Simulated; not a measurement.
# Sb2Y2, r2SCAN: a self-consistent calculation at fixed positions

Program: an electronic-structure code (development build), plane waves with its own PAW datasets. The cell is a slab in vacuum. It was generated, and needn't be a real material.

## Input

Lengths are in Å, energies in eV and positions fractional. Keys for the starting density, mixing and convergence are left out.

```yaml
crystal:
  lattice:
    - [4.322983, 0.0, 0.0]
    - [-2.274061, 3.725953, 0.0]
    - [0.0, 0.0, 22.34149025]
  atoms:
    - { symbol: Sb, position: [0.78738, 0.263884, 0.46007044] }
    - { symbol: Sb, position: [0.506502, 0.608517, 0.61954194] }
    - { symbol: "Y", position: [0.434132, 0.578998, 0.38045806] }
    - { symbol: "Y", position: [0.126484, 0.922527, 0.54058392] }
kpoints:
  mp_grid: { grid: [5, 5, 1], shift: [0.0, 0.5, 0.0] }
magnetization:
  spin_polarized: false
scf:
  occupations: { method: fermi_dirac }
  lower_state_search: "off"
hamiltonian:
  pseudopotentials: { kind: paw }
  xc: r2scan
efield:
  axis: 3
  dipole_correction: true
basis:
  ecutwfc: 500
```

## Result

- Free energy: -20719.1605 eV per cell, -5179.7901 eV per atom (its zero depends on the PAW datasets)
- Energy extrapolated to zero smearing: -20719.0758 eV per cell
- Valence electrons: 52
- k-points at the start of the run: 13
- Spin: not polarised

Electrons near each atom are the smooth valence density's integral over a sphere (radii in Å: Sb 1.40, Y 1.40). The spheres may overlap, only waves up to 11 Å⁻¹ are summed, and the values aren't ionic charges.

| Atom | Electrons |
|---|---|
| Sb 1 | 13.34 |
| Sb 2 | 13.07 |
| Y 3 | 8.71 |
| Y 4 | 8.86 |

Long-wave Fourier components of the smooth valence density, as its integral over the cell times exp(-iG·r), in electrons:

| h k l | d, Å | Re | Im |
|---|---|---|---|
| 0 0 1 | 22.341 | -43.5 | 1.84 |
| 0 0 2 | 11.171 | 23.2 | -2.24 |
| 0 0 3 | 7.447 | -2.31 | 0.43 |
| 0 0 4 | 5.585 | -9.58 | 3.02 |
| 0 0 5 | 4.468 | 9.87 | -6.34 |
| 1 -1 0 | 3.788 | 3.73 | 6.60 |
| 1 -1 1 | 3.735 | 0.38 | 2.39 |
| 1 -1 -1 | 3.735 | -1.76 | -9.85 |
| 0 1 0 | 3.726 | -8.81 | 2.12 |
| 0 0 6 | 3.724 | -2.77 | 7.79 |
| 1 0 0 | 3.690 | -9.12 | 3.50 |
| 0 1 1 | 3.675 | -0.42 | 0.08 |
| 0 1 -1 | 3.675 | 11.1 | 0.32 |
| 1 0 1 | 3.641 | 6.71 | -6.50 |

This state isn't known to be the ground state.
